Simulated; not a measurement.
# Na8Hg2P4, PBE: a self-consistent calculation at fixed positions

Program: an electronic-structure code (development build), plane waves with its own PAW datasets. The cell is a slab in vacuum. It was generated, and needn't be a real material.

## Input

Lengths are in Å, energies in eV and positions fractional. Keys for the starting density, mixing and convergence are left out.

```yaml
crystal:
  lattice:
    - [5.06773, 0.0, 0.0]
    - [-2.493726, 11.057498, 0.0]
    - [0.0, 0.0, 18.055813]
  atoms:
    - { symbol: Na, position: [0.063086, 0.424235, 0.148067] }
    - { symbol: Na, position: [0.465543, 0.159987, 0.319951] }
    - { symbol: Na, position: [0.443974, 0.211135, 0.132589] }
    - { symbol: Na, position: [0.85951, 0.942436, 0.309561] }
    - { symbol: Hg, position: [0.287754, 0.806151, 0.138038] }
    - { symbol: Hg, position: [0.62219, 0.556809, 0.311645] }
    - { symbol: P, position: [0.980249, 0.224599, 0.043282] }
    - { symbol: P, position: [0.348636, 0.978858, 0.222459] }
    - { symbol: P, position: [0.196906, 0.662048, 0.051729] }
    - { symbol: P, position: [0.575936, 0.378468, 0.231762] }
    - { symbol: Na, position: [0.890481, 0.012112, 0.141314] }
    - { symbol: Na, position: [0.241841, 0.749638, 0.321358] }
    - { symbol: Na, position: [0.66308, 0.604246, 0.130954] }
    - { symbol: Na, position: [0.058799, 0.354219, 0.321089] }
kpoints:
  mp_grid: { grid: [4, 2, 1], shift: [0.0, 0.5, 0.0] }
magnetization:
  spin_polarized: false
scf:
  occupations: { method: fermi_dirac }
  lower_state_search: "off"
hamiltonian:
  pseudopotentials: { kind: paw }
  xc: pbe
basis:
  ecutwfc: 420
```

## Result

- Free energy: -42539.3772 eV per cell, -3038.5269 eV per atom (its zero depends on the PAW datasets)
- Energy extrapolated to zero smearing: -42539.1796 eV per cell
- Valence electrons: 132
- k-points at the start of the run: 4
- Spin: not polarised

Electrons near each atom are the smooth valence density's integral over a sphere (radii in Å: Na 1.40, Hg 1.40, P 1.39). The spheres may overlap, only waves up to 11 Å⁻¹ are summed, and the values aren't ionic charges.

| Atom | Electrons |
|---|---|
| Na 1 | 8.28 |
| Na 2 | 8.30 |
| Na 3 | 8.34 |
| Na 4 | 8.24 |
| Hg 5 | 18.81 |
| Hg 6 | 18.60 |
| P 7 | 3.98 |
| P 8 | 4.41 |
| P 9 | 4.40 |
| P 10 | 4.41 |
| Na 11 | 8.26 |
| Na 12 | 8.20 |
| Na 13 | 8.25 |
| Na 14 | 8.23 |

Long-wave Fourier components of the smooth valence density, as its integral over the cell times exp(-iG·r), in electrons:

| h k l | d, Å | Re | Im |
|---|---|---|---|
| 0 0 1 | 18.056 | 24.6 | -105 |
| 0 1 0 | 11.057 | -8.31 | 11.3 |
| 0 1 1 | 9.430 | 13.9 | 11.2 |
| 0 1 -1 | 9.430 | -4.23 | -2.58 |
| 0 0 2 | 9.028 | -45.9 | -21.0 |
| 0 1 2 | 6.993 | 10.8 | -12.3 |
| 0 1 -2 | 6.993 | -2.27 | 6.93 |
| 0 0 3 | 6.019 | 6.01 | -7.63 |
| 0 2 0 | 5.529 | -1.49 | -0.42 |
| 0 2 1 | 5.287 | -7.21 | -2.91 |
| 0 2 -1 | 5.287 | -12.2 | 4.82 |
| 0 1 3 | 5.286 | -7.31 | -6.75 |
| 0 1 -3 | 5.286 | -17.2 | -1.61 |
| 1 0 0 | 4.944 | -9.87 | -9.03 |

This state isn't known to be the ground state.
